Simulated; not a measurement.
# S8CuFeCr4, r2SCAN: a self-consistent calculation at fixed positions

Program: an electronic-structure code (development build), plane waves with its own PAW datasets. The cell is strained, with displaced atoms. It was generated, and needn't be a real material.

## Input

Lengths are in Å, energies in eV and positions fractional. Keys for the starting density, mixing and convergence are left out.

```yaml
crystal:
  lattice:
    - [-0.006038, 5.04698, 5.047012]
    - [4.981115, 0.04296, 4.998014]
    - [4.990062, 5.006929, 0.034013]
  atoms:
    - { symbol: S, position: [0.616729, 0.588558, 0.640523] }
    - { symbol: S, position: [0.160009, 0.634031, 0.59472] }
    - { symbol: S, position: [0.589529, 0.589169, 0.198574] }
    - { symbol: S, position: [0.613312, 0.180854, 0.615744] }
    - { symbol: S, position: [0.127113, 0.101604, 0.138955] }
    - { symbol: S, position: [0.588883, 0.131972, 0.138378] }
    - { symbol: S, position: [0.117204, 0.085813, 0.627451] }
    - { symbol: S, position: [0.134995, 0.589099, 0.133106] }
    - { symbol: Cu, position: [0.773921, 0.790092, 0.739736] }
    - { symbol: Fe, position: [0.031926, 0.022973, 0.995023] }
    - { symbol: Cr, position: [0.381738, 0.372411, 0.379458] }
    - { symbol: Cr, position: [0.860618, 0.42032, 0.335656] }
    - { symbol: Cr, position: [0.348581, 0.376776, 0.885803] }
    - { symbol: Cr, position: [0.350886, 0.90834, 0.350092] }
kpoints:
  mp_grid: { grid: [3, 3, 3], shift: [0.0, 0.0, 0.5] }
magnetization:
  spin_polarized: false
scf:
  occupations: { method: gaussian, width: 0.0102 }
  lower_state_search: "off"
hamiltonian:
  pseudopotentials: { kind: paw }
  xc: r2scan
basis:
  ecutwfc: 500
```

## Result

- Free energy: -31895.5474 eV per cell, -2278.2534 eV per atom (its zero depends on the PAW datasets)
- Energy extrapolated to zero smearing: -31895.5466 eV per cell
- Valence electrons: 139
- k-points at the start of the run: 14
- Spin: not polarised

Electrons near each atom are the smooth valence density's integral over a sphere (radii in Å: S 1.32, Cu 1.40, Fe 1.40, Cr 1.40). The spheres may overlap, only waves up to 11 Å⁻¹ are summed, and the values aren't ionic charges.

| Atom | Electrons |
|---|---|
| S 1 | 5.26 |
| S 2 | 5.48 |
| S 3 | 5.65 |
| S 4 | 5.48 |
| S 5 | 6.01 |
| S 6 | 5.38 |
| S 7 | 5.37 |
| S 8 | 5.46 |
| Cu 9 | 18.44 |
| Fe 10 | 16.14 |
| Cr 11 | 13.54 |
| Cr 12 | 13.59 |
| Cr 13 | 13.46 |
| Cr 14 | 13.67 |

Long-wave Fourier components of the smooth valence density, as the integral over the cell of the density times exp(-iG·r), in electrons:

| h k l | d, Å | Re | Im |
|---|---|---|---|
| 1 0 0 | 5.810 | -1.59 | -7.22 |
| 1 1 1 | 5.800 | -15.2 | -3.07 |
| 0 0 1 | 5.748 | -3.01 | -5.29 |
| 0 1 0 | 5.734 | -1.35 | -3.68 |
| 1 1 0 | 5.005 | -1.03 | 2.46 |
| 1 0 1 | 5.005 | -1.07 | -0.91 |
| 0 1 1 | 4.989 | -2.43 | 1.24 |
| 2 1 1 | 3.569 | 24.1 | -8.31 |
| 1 0 -1 | 3.539 | 28.8 | -8.47 |
| 1 1 2 | 3.534 | 26.4 | -0.79 |
| 1 -1 0 | 3.532 | 29.3 | -7.99 |
| 1 2 1 | 3.528 | 24.2 | -13.4 |
| 0 1 -1 | 3.510 | 27.0 | -10.0 |
| 2 1 0 | 3.033 | 15.0 | -31.7 |

This state isn't known to be the ground state. Spin polarisation was switched off, and a magnetic state may lie much lower.
